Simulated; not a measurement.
# KAg2Bi4Sb, PBE: a self-consistent calculation at fixed positions

Program: an electronic-structure code (development build), plane waves with its own PAW datasets. The cell is disordered. It was generated, and needn't be a real material.

## Input

Lengths are in Å, energies in eV and positions fractional. Keys for the starting density, mixing and convergence are left out.

```yaml
crystal:
  lattice:
    - [7.047627, -0.960047, 0.181828]
    - [-0.040439, 6.008278, 0.679774]
    - [0.264142, -0.763937, 6.176321]
  atoms:
    - { symbol: K, position: [0.395535, 0.245521, 0.607423] }
    - { symbol: Ag, position: [0.096267, 0.669394, 0.561145] }
    - { symbol: Ag, position: [0.220239, 0.420665, 0.135773] }
    - { symbol: Bi, position: [0.668342, 0.772625, 0.674061] }
    - { symbol: Bi, position: [0.836295, 0.155545, 0.339446] }
    - { symbol: Bi, position: [0.662581, 0.552675, 0.135858] }
    - { symbol: Bi, position: [0.899444, 0.249199, 0.831172] }
    - { symbol: Sb, position: [0.052601, 0.848281, 0.033081] }
kpoints:
  mp_grid: { grid: [3, 3, 3], shift: [0.0, 0.0, 0.5] }
magnetization:
  spin_polarized: false
scf:
  occupations: { method: fermi_dirac }
  lower_state_search: "off"
hamiltonian:
  pseudopotentials: { kind: paw }
  xc: pbe
basis:
  ecutwfc: 420
```

## Result

- Free energy: -72788.1148 eV per cell, -9098.5143 eV per atom (its zero depends on the PAW datasets)
- Energy extrapolated to zero smearing: -72788.0471 eV per cell
- Valence electrons: 122
- k-points at the start of the run: 14
- Spin: not polarised

Electrons near each atom are the smooth valence density's integral over a sphere (radii in Å: K 1.40, Ag 1.40, Bi 1.40, Sb 1.40). The spheres may overlap, only waves up to 11 Å⁻¹ are summed, and the values aren't ionic charges.

| Atom | Electrons |
|---|---|
| K 1 | 7.84 |
| Ag 2 | 17.87 |
| Ag 3 | 17.92 |
| Bi 4 | 12.79 |
| Bi 5 | 12.83 |
| Bi 6 | 12.78 |
| Bi 7 | 12.82 |
| Sb 8 | 12.96 |

Long-wave Fourier components of the smooth valence density, as its integral over the cell times exp(-iG·r), in electrons:

| h k l | d, Å | Re | Im |
|---|---|---|---|
| 1 0 0 | 7.023 | 28.1 | 5.24 |
| 0 0 1 | 6.207 | 4.10 | -2.43 |
| 0 1 0 | 5.989 | -18.5 | 3.39 |
| 1 -1 0 | 4.902 | 4.25 | 10.6 |
| 1 0 1 | 4.856 | -0.87 | -3.01 |
| 1 0 -1 | 4.470 | 10.3 | -2.06 |
| 0 1 1 | 4.312 | -15.8 | 3.68 |
| 0 1 -1 | 4.308 | 3.49 | -16.5 |
| 1 1 0 | 4.276 | 6.11 | 16.5 |
| 1 -1 1 | 3.959 | 20.7 | -5.83 |
| 1 -1 -1 | 3.744 | 11.4 | 8.29 |
| 1 1 1 | 3.609 | 11.3 | -21.0 |
| 2 0 0 | 3.511 | -9.17 | -17.9 |
| 1 1 -1 | 3.440 | 2.20 | -2.93 |

This state isn't known to be the ground state.
